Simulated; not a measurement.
# Mn6Sn6Zr, r2SCAN: a self-consistent calculation at fixed positions

Program: an electronic-structure code (development build), plane waves with its own PAW datasets. The cell is a known structure type with other elements put in, at an estimated volume. It was generated, and needn't be a real material.

## Input

Lengths are in Å, energies in eV and positions fractional. Keys for the starting density, mixing and convergence are left out.

```yaml
crystal:
  lattice:
    - [2.790149, 4.832676, 0.0]
    - [-2.790149, 4.832676, 0.0]
    - [0.0, 0.0, 8.794774]
  atoms:
    - { symbol: Mn, position: [0.5, 0.5, 0.252] }
    - { symbol: Mn, position: [0.5, 0.0, 0.252] }
    - { symbol: Mn, position: [0.0, 0.5, 0.252] }
    - { symbol: Mn, position: [0.0, 0.5, 0.748] }
    - { symbol: Mn, position: [0.5, 0.0, 0.748] }
    - { symbol: Mn, position: [0.5, 0.5, 0.748] }
    - { symbol: Sn, position: [0.3333, 0.3334, 0.5] }
    - { symbol: Sn, position: [0.6666, 0.6667, 0.5] }
    - { symbol: Zr, position: [0.0, 0.0, 0.5] }
    - { symbol: Sn, position: [0.0, 0.0, 0.163] }
    - { symbol: Sn, position: [0.0, 0.0, 0.837] }
    - { symbol: Sn, position: [0.3333, 0.3334, 0.0] }
    - { symbol: Sn, position: [0.6666, 0.6667, 0.0] }
kpoints:
  mp_grid: { grid: [4, 4, 2], shift: [0.0, 0.0, 0.0] }
magnetization:
  spin_polarized: false
scf:
  occupations: { method: fermi_dirac, width: 0.0224 }
  lower_state_search: "off"
hamiltonian:
  pseudopotentials: { kind: paw }
  xc: r2scan
basis:
  ecutwfc: 500
```

## Result

- Free energy: -63844.4058 eV per cell, -4911.1081 eV per atom (its zero depends on the PAW datasets)
- Energy extrapolated to zero smearing: -63844.3809 eV per cell
- Valence electrons: 186
- k-points at the start of the run: 14
- Spin: not polarised

Electrons near each atom are the smooth valence density's integral over a sphere (radii in Å: Mn 1.40, Sn 1.40, Zr 1.40). The spheres may overlap, only waves up to 11 Å⁻¹ are summed, and the values aren't ionic charges.

| Atom | Electrons |
|---|---|
| Mn 1 | 14.47 |
| Mn 2 | 14.47 |
| Mn 3 | 14.47 |
| Mn 4 | 14.47 |
| Mn 5 | 14.47 |
| Mn 6 | 14.47 |
| Sn 7 | 12.47 |
| Sn 8 | 12.47 |
| Zr 9 | 9.79 |
| Sn 10 | 12.32 |
| Sn 11 | 12.32 |
| Sn 12 | 12.36 |
| Sn 13 | 12.36 |

Long-wave Fourier components of the smooth valence density, as its integral over the cell times exp(-iG·r), in electrons:

| h k l | d, Å | Re | Im |
|---|---|---|---|
| 0 0 1 | 8.795 | 1.54 | 0.00 |
| 0 1 0 | 4.833 | -17.0 | 0.01 |
| 1 0 0 | 4.833 | -17.0 | -0.01 |
| 1 1 0 | 4.833 | -17.0 | 0.00 |
| 0 0 2 | 4.397 | -34.2 | 0.00 |
| 0 1 1 | 4.235 | 3.06 | 0.00 |
| 0 1 -1 | 4.235 | 3.06 | 0.00 |
| 1 0 1 | 4.235 | 3.06 | 0.00 |
| 1 0 -1 | 4.235 | 3.06 | 0.00 |
| 1 1 1 | 4.235 | 3.06 | 0.00 |
| 1 1 -1 | 4.235 | 3.06 | 0.00 |
| 0 1 2 | 3.252 | 2.78 | 0.01 |
| 0 1 -2 | 3.252 | 2.78 | 0.01 |
| 1 0 2 | 3.252 | 2.78 | -0.01 |

This state isn't known to be the ground state.
